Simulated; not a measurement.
# Si8Ho4, PBE: a self-consistent calculation at fixed positions

Program: an electronic-structure code (development build), plane waves with its own PAW datasets. The cell is a known structure type with other elements put in, then strained and with its atoms displaced. It was generated, and needn't be a real material.

## Input

Lengths are in Å, energies in eV and positions fractional. Keys for the starting density, mixing and convergence are left out.

```yaml
crystal:
  lattice:
    - [-0.000245, 8.026056, 0.078611]
    - [3.970073, -0.000123, 0.020676]
    - [1.950905, 1.941686, -6.568778]
  atoms:
    - { symbol: Si, position: [0.192525, 0.415143, 0.164295] }
    - { symbol: Si, position: [0.69937, 0.429356, 0.20804] }
    - { symbol: Si, position: [0.092978, 0.678314, 0.639632] }
    - { symbol: Si, position: [0.587862, 0.64035, 0.654296] }
    - { symbol: Si, position: [0.167967, 0.847374, 0.31655] }
    - { symbol: Si, position: [0.65943, 0.868211, 0.344342] }
    - { symbol: Si, position: [0.286563, 0.591598, 0.823763] }
    - { symbol: Si, position: [0.78498, 0.586995, 0.841996] }
    - { symbol: Ho, position: [0.006733, 0.022617, 0.006499], spin: 4.0 }
    - { symbol: Ho, position: [0.492867, 0.970326, 0.004302], spin: -4.0 }
    - { symbol: Ho, position: [0.361387, 0.231218, 0.47061], spin: 4.0 }
    - { symbol: Ho, position: [0.883506, 0.189293, 0.499165], spin: 4.0 }
kpoints:
  mp_grid: { grid: [3, 5, 3], shift: [0.0, 0.5, 0.5] }
magnetization:
  spin_polarized: true
scf:
  occupations: { method: gaussian, width: 0.0619 }
hamiltonian:
  pseudopotentials: { kind: paw }
  xc: pbe
basis:
  ecutwfc: 420
```

## Result

- Free energy: -50367.9758 eV per cell, -4197.3313 eV per atom (its zero depends on the PAW datasets)
- Energy extrapolated to zero smearing: -50367.9631 eV per cell
- Valence electrons: 116
- k-points at the start of the run: 23
- Spin: collinear
- Total spin moment of the cell: about 6.7 μB

Electrons near each atom are the smooth valence density's integral over a sphere (radii in Å: Si 1.40, Ho 1.40). The spheres may overlap, only waves up to 11 Å⁻¹ are summed, and the values aren't ionic charges. The spin moments are the program's own, from other spheres that don't overlap.

| Atom | Electrons | Spin moment, μB |
|---|---|---|
| Si 1 | 4.00 | -0.01 |
| Si 2 | 3.88 | -0.01 |
| Si 3 | 3.86 | -0.01 |
| Si 4 | 3.84 | 0.00 |
| Si 5 | 4.12 | -0.01 |
| Si 6 | 4.14 | 0.00 |
| Si 7 | 3.76 | -0.01 |
| Si 8 | 3.58 | -0.01 |
| Ho 9 | 19.05 | 3.48 |
| Ho 10 | 19.00 | -3.52 |
| Ho 11 | 19.11 | 3.50 |
| Ho 12 | 19.11 | 3.49 |

Long-wave Fourier components of the smooth valence density, as its integral over the cell times exp(-iG·r), in electrons:

| h k l | d, Å | Re | Im |
|---|---|---|---|
| 1 0 0 | 7.720 | 1.84 | -3.71 |
| 0 0 1 | 6.598 | -1.00 | -5.64 |
| 1 0 1 | 5.872 | -3.95 | 0.95 |
| 1 0 -1 | 4.450 | 0.75 | -2.02 |
| 2 0 0 | 3.860 | 23.8 | 23.6 |
| 2 0 1 | 3.818 | 28.4 | -25.2 |
| 0 1 0 | 3.812 | 32.5 | -23.2 |
| 0 1 1 | 3.791 | 14.2 | 22.7 |
| 1 -1 0 | 3.527 | 5.12 | 6.57 |
| 1 1 1 | 3.518 | -0.32 | -5.48 |
| 1 0 2 | 3.387 | 5.20 | -6.14 |
| 1 1 0 | 3.319 | 1.38 | -4.50 |
| 0 0 2 | 3.299 | 50.9 | 3.56 |
| 1 -1 -1 | 3.298 | -2.65 | 2.13 |

This state isn't known to be the ground state. An open f shell has many self-consistent states, and a run often ends in a higher one.
